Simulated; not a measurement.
# Ga2Tb, PBE: a self-consistent calculation at fixed positions

Program: an electronic-structure code (development build), plane waves with its own PAW datasets. The cell is disordered. It was generated, and needn't be a real material.

## Input

Lengths are in Å, energies in eV and positions fractional. Keys for the starting density, mixing and convergence are left out.

```yaml
crystal:
  lattice:
    - [4.506533, 0.140278, 0.009123]
    - [-0.123907, 3.716159, -0.324526]
    - [-0.132024, 0.35558, 3.89181]
  atoms:
    - { symbol: Ga, position: [0.874094, 0.359709, 0.311454] }
    - { symbol: Ga, position: [0.889681, 0.862214, 0.89076] }
    - { symbol: Tb, position: [0.386136, 0.373493, 0.789257] }
kpoints:
  mp_grid: { grid: [4, 5, 5], shift: [0.0, 0.5, 0.0] }
magnetization:
  spin_polarized: false
scf:
  occupations: { method: fermi_dirac }
  lower_state_search: "off"
hamiltonian:
  pseudopotentials: { kind: paw }
  xc: pbe
basis:
  ecutwfc: 420
```

## Result

- Free energy: -17505.2207 eV per cell, -5835.0736 eV per atom (its zero depends on the PAW datasets)
- Energy extrapolated to zero smearing: -17504.8119 eV per cell
- Valence electrons: 45
- k-points at the start of the run: 51
- Spin: not polarised

Electrons near each atom are the smooth valence density's integral over a sphere (radii in Å: Ga 1.40, Tb 1.40). The spheres may overlap, only waves up to 11 Å⁻¹ are summed, and the values aren't ionic charges.

| Atom | Electrons |
|---|---|
| Ga 1 | 12.18 |
| Ga 2 | 12.20 |
| Tb 3 | 16.93 |

Long-wave Fourier components of the smooth valence density, as its integral over the cell times exp(-iG·r), in electrons:

| h k l | d, Å | Re | Im |
|---|---|---|---|
| 1 0 0 | 4.507 | 4.81 | 4.96 |
| 0 0 1 | 3.909 | 7.51 | 10.4 |
| 0 1 0 | 3.732 | -9.31 | -9.72 |
| 1 0 -1 | 2.996 | -8.83 | 10.1 |
| 1 0 1 | 2.912 | 10.3 | -9.53 |
| 1 -1 0 | 2.878 | 11.1 | -1.63 |
| 1 1 0 | 2.871 | 1.69 | 11.2 |
| 0 1 1 | 2.706 | 1.73 | 6.88 |
| 0 1 -1 | 2.692 | 7.26 | 4.42 |
| 1 -1 -1 | 2.342 | 8.87 | -22.5 |
| 1 1 -1 | 2.330 | 21.0 | 11.3 |
| 1 1 1 | 2.298 | -20.9 | 10.9 |
| 1 -1 1 | 2.293 | 13.1 | 19.2 |
| 2 0 0 | 2.253 | 2.52 | 23.6 |

This state isn't known to be the ground state.
